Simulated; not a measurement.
# Bi3Ho, PBE +U: a self-consistent calculation at fixed positions

Program: an electronic-structure code (development build), plane waves with its own PAW datasets. The cell is a known structure type with other elements put in, then strained and with its atoms displaced. It was generated, and needn't be a real material.

## Input

Lengths are in Å, energies in eV and positions fractional. Keys for the starting density, mixing and convergence are left out.

```yaml
crystal:
  lattice:
    - [4.773632, -0.069563, 0.094304]
    - [-0.069563, 4.552425, -0.011676]
    - [0.094304, -0.011676, 4.74444]
  atoms:
    - { symbol: Bi, position: [0.976273, 0.458771, 0.52045] }
    - { symbol: Bi, position: [0.503162, 0.006217, 0.567828] }
    - { symbol: Bi, position: [0.407818, 0.587115, 0.985887] }
    - { symbol: Ho, position: [0.989058, 0.951822, 0.953235] }
kpoints:
  mp_grid: { grid: [4, 4, 4], shift: [0.5, 0.5, 0.5] }
magnetization:
  spin_polarized: true
scf:
  occupations: { method: fermi_dirac }
hamiltonian:
  pseudopotentials: { kind: paw }
  xc: pbe
  hubbard:
    projectors: all-electron-ortho-atomic
    sites: [{ species: Ho, l: f, u_eff: 5.68 }]
basis:
  ecutwfc: 420
```

## Result

- Free energy: -48506.8896 eV per cell, -12126.7224 eV per atom (its zero depends on the PAW datasets)
- Energy extrapolated to zero smearing: -48506.8421 eV per cell
- Valence electrons: 66
- k-points at the start of the run: 32
- Spin: collinear
- Total spin moment of the cell: about 3.2 μB

Electrons near each atom are the smooth valence density's integral over a sphere (radii in Å: Bi 1.40, Ho 1.40). The spheres may overlap, only waves up to 11 Å⁻¹ are summed, and the values aren't ionic charges. The spin moments are the program's own, from other spheres that don't overlap.

| Atom | Electrons | Spin moment, μB |
|---|---|---|
| Bi 1 | 12.98 | 0.01 |
| Bi 2 | 13.04 | 0.01 |
| Bi 3 | 13.10 | 0.01 |
| Ho 4 | 19.28 | 3.09 |

Eigenvalues of the Hubbard occupation matrices (spin up; spin down):

- Ho 4 4f: 0.99 0.99 0.99 1.00 1.00 1.00 1.00; 0.00 0.00 0.00 0.95 0.96 0.98 0.98

Long-wave Fourier components of the smooth valence density, as its integral over the cell times exp(-iG·r), in electrons:

| h k l | d, Å | Re | Im |
|---|---|---|---|
| 1 0 0 | 4.769 | 7.60 | -3.12 |
| 0 0 1 | 4.742 | 6.24 | 12.1 |
| 0 1 0 | 4.551 | 7.08 | 7.57 |
| 1 0 1 | 3.431 | 5.87 | -4.34 |
| 1 -1 0 | 3.342 | 0.39 | 5.26 |
| 1 0 -1 | 3.298 | 6.06 | -6.37 |
| 0 1 -1 | 3.290 | 7.42 | 5.27 |
| 0 1 1 | 3.276 | 4.97 | 17.0 |
| 1 1 0 | 3.245 | 5.52 | 2.59 |
| 1 -1 1 | 2.772 | 29.0 | 2.95 |
| 1 1 1 | 2.708 | 29.9 | 7.38 |
| 1 -1 -1 | 2.693 | 27.6 | 2.68 |
| 1 1 -1 | 2.648 | 31.5 | 6.48 |
| 2 0 0 | 2.385 | 25.1 | 8.38 |

This state isn't known to be the ground state. An open f shell has many self-consistent states, and a run often ends in a higher one.
